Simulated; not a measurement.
# Ge6ZrCo6, r2SCAN: a self-consistent calculation at fixed positions

Program: an electronic-structure code (development build), plane waves with its own PAW datasets. The cell is disordered. It was generated, and needn't be a real material.

## Input

Lengths are in Å, energies in eV and positions fractional. Keys for the starting density, mixing and convergence are left out.

```yaml
crystal:
  lattice:
    - [5.380631, 0.740018, 1.00433]
    - [1.15407, 5.747562, 0.481461]
    - [-0.192617, 0.165063, 5.749362]
  atoms:
    - { symbol: Ge, position: [0.901005, 0.98039, 0.041969] }
    - { symbol: Ge, position: [0.146943, 0.358382, 0.052475] }
    - { symbol: Ge, position: [0.483149, 0.999399, 0.044826] }
    - { symbol: Ge, position: [0.169171, 0.587314, 0.347208] }
    - { symbol: Zr, position: [0.676998, 0.568071, 0.251241] }
    - { symbol: Co, position: [0.316275, 0.702831, 0.967115] }
    - { symbol: Co, position: [0.021168, 0.648968, 0.747044] }
    - { symbol: Co, position: [0.908668, 0.294808, 0.761377] }
    - { symbol: Co, position: [0.17355, 0.982433, 0.357267] }
    - { symbol: Co, position: [0.377592, 0.99925, 0.677659] }
    - { symbol: Co, position: [0.790487, 0.890988, 0.456142] }
    - { symbol: Ge, position: [0.475124, 0.22475, 0.344245] }
    - { symbol: Ge, position: [0.472774, 0.344486, 0.747747] }
kpoints:
  mp_grid: { grid: [4, 3, 3], shift: [0.0, 0.0, 0.0] }
magnetization:
  spin_polarized: false
scf:
  occupations: { method: fermi_dirac }
  lower_state_search: "off"
hamiltonian:
  pseudopotentials: { kind: paw }
  xc: r2scan
basis:
  ecutwfc: 500
```

## Result

- Free energy: -60791.7005 eV per cell, -4676.2847 eV per atom (its zero depends on the PAW datasets)
- Energy extrapolated to zero smearing: -60791.4764 eV per cell
- Valence electrons: 198
- k-points at the start of the run: 19
- Spin: not polarised

Electrons near each atom are the smooth valence density's integral over a sphere (radii in Å: Ge 1.40, Zr 1.40, Co 1.39). The spheres may overlap, only waves up to 11 Å⁻¹ are summed, and the values aren't ionic charges.

| Atom | Electrons |
|---|---|
| Ge 1 | 13.48 |
| Ge 2 | 13.87 |
| Ge 3 | 14.00 |
| Ge 4 | 13.83 |
| Zr 5 | 10.27 |
| Co 6 | 17.34 |
| Co 7 | 17.04 |
| Co 8 | 16.78 |
| Co 9 | 17.06 |
| Co 10 | 17.16 |
| Co 11 | 17.23 |
| Ge 12 | 13.95 |
| Ge 13 | 13.53 |

Long-wave Fourier components of the smooth valence density, as its integral over the cell times exp(-iG·r), in electrons:

| h k l | d, Å | Re | Im |
|---|---|---|---|
| 0 0 1 | 5.678 | 5.86 | 3.54 |
| 0 1 0 | 5.529 | 17.5 | 4.00 |
| 1 0 0 | 5.159 | 4.71 | -27.2 |
| 1 1 0 | 4.594 | -9.44 | 19.7 |
| 1 0 1 | 4.083 | -2.84 | -4.66 |
| 0 1 1 | 4.077 | -1.89 | -12.5 |
| 1 1 1 | 3.886 | 14.4 | -11.7 |
| 0 1 -1 | 3.856 | -19.1 | 9.59 |
| 1 0 -1 | 3.599 | 2.12 | -14.6 |
| 1 1 -1 | 3.323 | 1.04 | -6.62 |
| 1 -1 0 | 3.276 | -18.8 | -8.74 |
| 1 -1 1 | 2.897 | -9.56 | 2.14 |
| 1 2 0 | 2.856 | -18.4 | -5.06 |
| 0 0 2 | 2.839 | -11.2 | 16.9 |

This state isn't known to be the ground state.
